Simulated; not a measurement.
# SbS6Rb2, PBE: a self-consistent calculation at fixed positions

Program: an electronic-structure code (development build), plane waves with its own PAW datasets. The cell is a known structure type with other elements put in, then strained and with its atoms displaced. It was generated, and needn't be a real material.

## Input

Lengths are in Å, energies in eV and positions fractional. Keys for the starting density, mixing and convergence are left out.

```yaml
crystal:
  lattice:
    - [-0.281021, 4.778518, 4.998734]
    - [4.996999, -0.181246, 4.898959]
    - [4.993927, 4.675671, -0.178174]
  atoms:
    - { symbol: Sb, position: [0.022234, 0.984173, 0.998043] }
    - { symbol: S, position: [0.775578, 0.247924, 0.192961] }
    - { symbol: S, position: [0.267026, 0.7928, 0.174956] }
    - { symbol: S, position: [0.255331, 0.747166, 0.734714] }
    - { symbol: S, position: [0.777008, 0.254601, 0.7527] }
    - { symbol: S, position: [0.221429, 0.25174, 0.757571] }
    - { symbol: S, position: [0.756005, 0.752729, 0.239689] }
    - { symbol: Rb, position: [0.276854, 0.226979, 0.276374] }
    - { symbol: Rb, position: [0.728561, 0.762253, 0.780762] }
kpoints:
  mp_grid: { grid: [3, 3, 3], shift: [0.0, 0.0, 0.0] }
magnetization:
  spin_polarized: false
scf:
  occupations: { method: fermi_dirac, width: 0.0179 }
  lower_state_search: "off"
hamiltonian:
  pseudopotentials: { kind: paw }
  xc: pbe
basis:
  ecutwfc: 420
```

## Result

- Free energy: -18429.4787 eV per cell, -2047.7199 eV per atom (its zero depends on the PAW datasets)
- Energy extrapolated to zero smearing: -18429.4710 eV per cell
- Valence electrons: 69
- k-points at the start of the run: 14
- Spin: not polarised

Electrons near each atom are the smooth valence density's integral over a sphere (radii in Å: Sb 1.40, S 1.32, Rb 1.40). The spheres may overlap, only waves up to 11 Å⁻¹ are summed, and the values aren't ionic charges.

| Atom | Electrons |
|---|---|
| Sb 1 | 13.74 |
| S 2 | 5.15 |
| S 3 | 5.51 |
| S 4 | 5.05 |
| S 5 | 5.09 |
| S 6 | 5.16 |
| S 7 | 5.09 |
| Rb 8 | 7.47 |
| Rb 9 | 7.48 |

Long-wave Fourier components of the smooth valence density, as its integral over the cell times exp(-iG·r), in electrons:

| h k l | d, Å | Re | Im |
|---|---|---|---|
| 1 0 0 | 5.941 | 12.3 | -1.79 |
| 0 1 0 | 5.801 | 15.2 | 1.21 |
| 0 0 1 | 5.781 | 16.8 | 0.90 |
| 1 1 1 | 5.520 | 15.3 | -0.37 |
| 0 1 1 | 5.124 | 8.26 | 1.73 |
| 1 1 0 | 5.032 | 7.37 | -4.47 |
| 1 0 1 | 4.811 | 8.27 | 2.05 |
| 1 0 -1 | 3.694 | 13.3 | -0.54 |
| 1 -1 0 | 3.613 | 12.9 | -1.66 |
| 0 1 -1 | 3.510 | 13.6 | 4.01 |
| 1 2 1 | 3.495 | 13.0 | -3.27 |
| 2 1 1 | 3.446 | 13.0 | -2.69 |
| 1 1 2 | 3.410 | 13.5 | -6.20 |
| 1 -1 -1 | 3.162 | 10.6 | -1.44 |

This state isn't known to be the ground state.
